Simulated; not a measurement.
# YbNi2Si2, r2SCAN: a self-consistent calculation at fixed positions

Program: an electronic-structure code (development build), plane waves with its own PAW datasets. The cell is a known structure type with other elements put in, at an estimated volume. It was generated, and needn't be a real material.

## Input

Lengths are in Å, energies in eV and positions fractional. Keys for the starting density, mixing and convergence are left out.

```yaml
crystal:
  lattice:
    - [0.0, 3.947914, 0.0]
    - [3.947914, 0.0, 0.0]
    - [1.973957, 1.973957, -4.777325]
  atoms:
    - { symbol: Yb, position: [0.0, 0.0, 0.0] }
    - { symbol: Ni, position: [0.75, 0.25, 0.5] }
    - { symbol: Ni, position: [0.25, 0.75, 0.5] }
    - { symbol: Si, position: [0.3745, 0.3745, 0.251] }
    - { symbol: Si, position: [0.6255, 0.6255, 0.749] }
kpoints:
  mp_grid: { grid: [5, 5, 4], shift: [0.5, 0.5, 0.5] }
magnetization:
  spin_polarized: false
scf:
  occupations: { method: fermi_dirac, width: 0.0567 }
  lower_state_search: standard
hamiltonian:
  pseudopotentials: { kind: paw }
  xc: r2scan
basis:
  ecutwfc: 500
```

## Result

- Free energy: -26778.4192 eV per cell, -5355.6838 eV per atom (its zero depends on the PAW datasets)
- Energy extrapolated to zero smearing: -26778.3874 eV per cell
- Valence electrons: 68
- k-points at the start of the run: 30
- Spin: not polarised

Electrons near each atom are the smooth valence density's integral over a sphere (radii in Å: Yb 1.40, Ni 1.38, Si 1.40). The spheres may overlap, only waves up to 11 Å⁻¹ are summed, and the values aren't ionic charges.

| Atom | Electrons |
|---|---|
| Yb 1 | 22.10 |
| Ni 2 | 18.03 |
| Ni 3 | 18.03 |
| Si 4 | 3.76 |
| Si 5 | 3.76 |

Long-wave Fourier components of the smooth valence density, as its integral over the cell times exp(-iG·r), in electrons:

| h k l | d, Å | Re | Im |
|---|---|---|---|
| 0 0 1 | 4.777 | -11.8 | 0.00 |
| 0 1 0 | 3.649 | 15.8 | 0.00 |
| 0 1 1 | 3.649 | 15.8 | 0.00 |
| 1 0 0 | 3.649 | 15.8 | 0.00 |
| 1 0 1 | 3.649 | 15.8 | 0.00 |
| 1 1 1 | 2.792 | -8.94 | 0.00 |
| 1 -1 0 | 2.792 | -8.94 | 0.00 |
| 0 1 2 | 2.479 | 15.1 | 0.00 |
| 0 1 -1 | 2.479 | 15.2 | 0.00 |
| 1 0 2 | 2.479 | 15.1 | 0.00 |
| 1 0 -1 | 2.479 | 15.2 | 0.00 |
| 1 1 0 | 2.410 | 38.2 | 0.00 |
| 1 1 2 | 2.410 | 38.2 | 0.00 |
| 1 -1 1 | 2.410 | 38.2 | 0.00 |

This state isn't known to be the ground state.
